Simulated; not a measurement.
# Ce6Ag4, r2SCAN: a self-consistent calculation at fixed positions

Program: an electronic-structure code (development build), plane waves with its own PAW datasets. The cell is a known structure type with other elements put in, at an estimated volume. It was generated, and needn't be a real material.

## Input

Lengths are in Å, energies in eV and positions fractional. Keys for the starting density, mixing and convergence are left out.

```yaml
crystal:
  lattice:
    - [8.79215291, 0.0, 0.0]
    - [0.0, 8.79215291, 0.0]
    - [0.0, 0.0, 4.5121423]
  atoms:
    - { symbol: Ce, position: [0.181, 0.681, 0.5] }
    - { symbol: Ce, position: [0.319, 0.181, 0.5] }
    - { symbol: Ce, position: [0.819, 0.319, 0.5] }
    - { symbol: Ce, position: [0.681, 0.819, 0.5] }
    - { symbol: Ag, position: [0.389, 0.889, 0.0] }
    - { symbol: Ag, position: [0.111, 0.389, 0.0] }
    - { symbol: Ag, position: [0.611, 0.111, 0.0] }
    - { symbol: Ag, position: [0.889, 0.611, 0.0] }
    - { symbol: Ce, position: [0.0, 0.0, 0.0] }
    - { symbol: Ce, position: [0.5, 0.5, 0.0] }
kpoints:
  mp_grid: { grid: [2, 2, 4], shift: [0.0, 0.0, 0.0] }
magnetization:
  spin_polarized: true
scf:
  occupations: { method: fermi_dirac }
hamiltonian:
  pseudopotentials: { kind: paw }
  xc: r2scan
basis:
  ecutwfc: 500
```

## Result

- Free energy: -69953.6253 eV per cell, -6995.3625 eV per atom (its zero depends on the PAW datasets)
- Energy extrapolated to zero smearing: -69953.2914 eV per cell
- Valence electrons: 148
- k-points at the start of the run: 12 (the crystal's symmetry wasn't imposed)
- Spin: collinear
- Total spin moment of the cell: about 11.9 μB

Electrons near each atom are the smooth valence density's integral over a sphere (radii in Å: Ce 1.40, Ag 1.40). The spheres may overlap, only waves up to 11 Å⁻¹ are summed, and the values aren't ionic charges. The spin moments are the program's own, from other spheres that don't overlap.

| Atom | Electrons | Spin moment, μB |
|---|---|---|
| Ce 1 | 9.21 | 1.41 |
| Ce 2 | 9.21 | 1.41 |
| Ce 3 | 9.21 | 1.41 |
| Ce 4 | 9.21 | 1.41 |
| Ag 5 | 18.05 | 0.03 |
| Ag 6 | 18.05 | 0.03 |
| Ag 7 | 18.05 | 0.03 |
| Ag 8 | 18.05 | 0.03 |
| Ce 9 | 9.25 | 1.55 |
| Ce 10 | 9.25 | 1.55 |

Long-wave Fourier components of the smooth valence density, as its integral over the cell times exp(-iG·r), in electrons:

| h k l | d, Å | Re | Im |
|---|---|---|---|
| 1 1 0 | 6.217 | -28.3 | 0.00 |
| 1 -1 0 | 6.217 | -28.3 | 0.00 |
| 0 0 1 | 4.512 | 48.0 | 0.00 |
| 0 2 0 | 4.396 | 6.55 | 0.00 |
| 2 0 0 | 4.396 | 6.55 | 0.00 |
| 1 2 0 | 3.932 | 19.5 | 0.00 |
| 1 -2 0 | 3.932 | -19.5 | 0.00 |
| 2 1 0 | 3.932 | -19.5 | 0.00 |
| 2 -1 0 | 3.932 | 19.5 | 0.00 |
| 1 1 1 | 3.652 | -17.5 | 0.00 |
| 1 1 -1 | 3.652 | -17.5 | 0.00 |
| 1 -1 1 | 3.652 | -17.5 | 0.00 |
| 1 -1 -1 | 3.652 | -17.5 | 0.00 |
| 0 2 1 | 3.149 | 31.6 | 0.00 |

This state isn't known to be the ground state. An open f shell has many self-consistent states, and a run often ends in a higher one.
